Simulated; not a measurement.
# Rh4Si4Nb4, PBE: a self-consistent calculation at fixed positions

Program: an electronic-structure code (development build), plane waves with its own PAW datasets. The cell is a slab in vacuum. It was generated, and needn't be a real material.

## Input

Lengths are in Å, energies in eV and positions fractional. Keys for the starting density, mixing and convergence are left out.

```yaml
crystal:
  lattice:
    - [7.589947, 0.0, 0.0]
    - [0.046513, -7.445407, 0.0]
    - [0.0, 0.0, 12.731329]
  atoms:
    - { symbol: Rh, position: [0.963855, 0.554912, 0.194639] }
    - { symbol: Rh, position: [0.23707, 0.049946, 0.1101] }
    - { symbol: Rh, position: [0.589352, 0.942889, 0.064381] }
    - { symbol: Rh, position: [0.607345, 0.428916, 0.2512] }
    - { symbol: Si, position: [0.668235, 0.63006, 0.087969] }
    - { symbol: Si, position: [0.503614, 0.111534, 0.217999] }
    - { symbol: Si, position: [0.04131, 0.864642, 0.2073] }
    - { symbol: Si, position: [0.14769, 0.379676, 0.084118] }
    - { symbol: Nb, position: [0.851127, 0.163071, 0.15848] }
    - { symbol: Nb, position: [0.32405, 0.667273, 0.14357] }
    - { symbol: Nb, position: [0.499448, 0.33626, 0.026965] }
    - { symbol: Nb, position: [0.957205, 0.827829, 0.013083] }
kpoints:
  mp_grid: { grid: [3, 3, 1], shift: [0.0, 0.0, 0.0] }
magnetization:
  spin_polarized: false
scf:
  occupations: { method: fermi_dirac }
  lower_state_search: "off"
hamiltonian:
  pseudopotentials: { kind: paw }
  xc: pbe
basis:
  ecutwfc: 420
```

## Result

- Free energy: -46353.7578 eV per cell, -3862.8132 eV per atom (its zero depends on the PAW datasets)
- Energy extrapolated to zero smearing: -46353.4617 eV per cell
- Valence electrons: 136
- k-points at the start of the run: 5
- Spin: not polarised

Electrons near each atom are the smooth valence density's integral over a sphere (radii in Å: Rh 1.40, Si 1.40, Nb 1.40). The spheres may overlap, only waves up to 11 Å⁻¹ are summed, and the values aren't ionic charges.

| Atom | Electrons |
|---|---|
| Rh 1 | 16.21 |
| Rh 2 | 16.22 |
| Rh 3 | 16.18 |
| Rh 4 | 16.01 |
| Si 5 | 3.38 |
| Si 6 | 3.25 |
| Si 7 | 3.52 |
| Si 8 | 3.30 |
| Nb 9 | 10.99 |
| Nb 10 | 11.06 |
| Nb 11 | 11.02 |
| Nb 12 | 11.04 |

Long-wave Fourier components of the smooth valence density, as its integral over the cell times exp(-iG·r), in electrons:

| h k l | d, Å | Re | Im |
|---|---|---|---|
| 0 0 1 | 12.731 | 80.7 | -83.7 |
| 1 0 0 | 7.590 | -7.46 | 7.45 |
| 0 1 0 | 7.445 | 0.58 | 0.14 |
| 1 0 1 | 6.519 | 0.55 | -0.07 |
| 1 0 -1 | 6.519 | -10.9 | -3.13 |
| 0 1 1 | 6.427 | 12.6 | 15.0 |
| 0 1 -1 | 6.427 | 19.5 | -5.74 |
| 0 0 2 | 6.366 | -1.77 | -70.1 |
| 1 1 0 | 5.332 | 6.69 | 6.74 |
| 1 -1 0 | 5.298 | -4.36 | -22.7 |
| 1 1 1 | 4.918 | -9.21 | 0.62 |
| 1 1 -1 | 4.918 | 0.99 | 17.8 |
| 1 -1 1 | 4.892 | -14.0 | 3.41 |
| 1 -1 -1 | 4.892 | 15.5 | -16.7 |

This state isn't known to be the ground state.
